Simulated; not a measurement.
# Sr3GaF6, PBE: a self-consistent calculation at fixed positions

Program: an electronic-structure code (development build), plane waves with its own PAW datasets. The cell is a known structure type with other elements put in, then strained and with its atoms displaced. It was generated, and needn't be a real material.

## Input

Lengths are in Å, energies in eV and positions fractional. Keys for the starting density, mixing and convergence are left out.

```yaml
crystal:
  lattice:
    - [0.043247, 4.148232, 4.156258]
    - [4.189288, 0.018207, 4.181297]
    - [4.188251, 4.172234, 0.019244]
  atoms:
    - { symbol: Sr, position: [0.267857, 0.241319, 0.241406] }
    - { symbol: Sr, position: [0.738229, 0.773887, 0.751158] }
    - { symbol: Sr, position: [0.981998, 0.007774, 0.011117] }
    - { symbol: Ga, position: [0.499479, 0.484395, 0.492568] }
    - { symbol: F, position: [0.717145, 0.292421, 0.272995] }
    - { symbol: F, position: [0.27362, 0.6954, 0.307739] }
    - { symbol: F, position: [0.29614, 0.712786, 0.713902] }
    - { symbol: F, position: [0.696444, 0.292775, 0.709372] }
    - { symbol: F, position: [0.330298, 0.254341, 0.727702] }
    - { symbol: F, position: [0.727857, 0.706595, 0.294846] }
kpoints:
  mp_grid: { grid: [4, 4, 4], shift: [0.5, 0.0, 0.5] }
magnetization:
  spin_polarized: false
scf:
  occupations: { method: fermi_dirac }
  lower_state_search: "off"
hamiltonian:
  pseudopotentials: { kind: paw }
  xc: pbe
basis:
  ecutwfc: 420
```

## Result

- Free energy: -19269.1220 eV per cell, -1926.9122 eV per atom (its zero depends on the PAW datasets)
- Energy extrapolated to zero smearing: -19269.0222 eV per cell
- Valence electrons: 85
- k-points at the start of the run: 32
- Spin: not polarised

Electrons near each atom are the smooth valence density's integral over a sphere (radii in Å: Sr 1.40, Ga 1.40, F 0.96). The spheres may overlap, only waves up to 11 Å⁻¹ are summed, and the values aren't ionic charges.

| Atom | Electrons |
|---|---|
| Sr 1 | 8.08 |
| Sr 2 | 8.09 |
| Sr 3 | 8.25 |
| Ga 4 | 15.59 |
| F 5 | 6.85 |
| F 6 | 6.83 |
| F 7 | 6.76 |
| F 8 | 6.85 |
| F 9 | 6.87 |
| F 10 | 6.77 |

Long-wave Fourier components of the smooth valence density, as its integral over the cell times exp(-iG·r), in electrons:

| h k l | d, Å | Re | Im |
|---|---|---|---|
| 1 1 1 | 4.833 | -13.0 | -1.34 |
| 0 1 0 | 4.805 | -11.2 | -1.80 |
| 0 0 1 | 4.804 | -12.3 | -0.65 |
| 1 0 0 | 4.767 | -15.3 | 1.36 |
| 0 1 1 | 4.167 | 17.5 | 1.16 |
| 1 1 0 | 4.159 | 17.5 | 3.82 |
| 1 0 1 | 4.151 | 17.7 | -2.75 |
| 1 2 1 | 2.959 | 13.1 | 2.74 |
| 1 1 2 | 2.956 | 13.6 | -1.43 |
| 0 1 -1 | 2.940 | 14.4 | -3.41 |
| 2 1 1 | 2.936 | 15.0 | 1.78 |
| 1 0 -1 | 2.928 | 13.8 | 3.50 |
| 1 -1 0 | 2.926 | 13.5 | -3.32 |
| 1 2 2 | 2.525 | -1.51 | -2.84 |

This state isn't known to be the ground state.
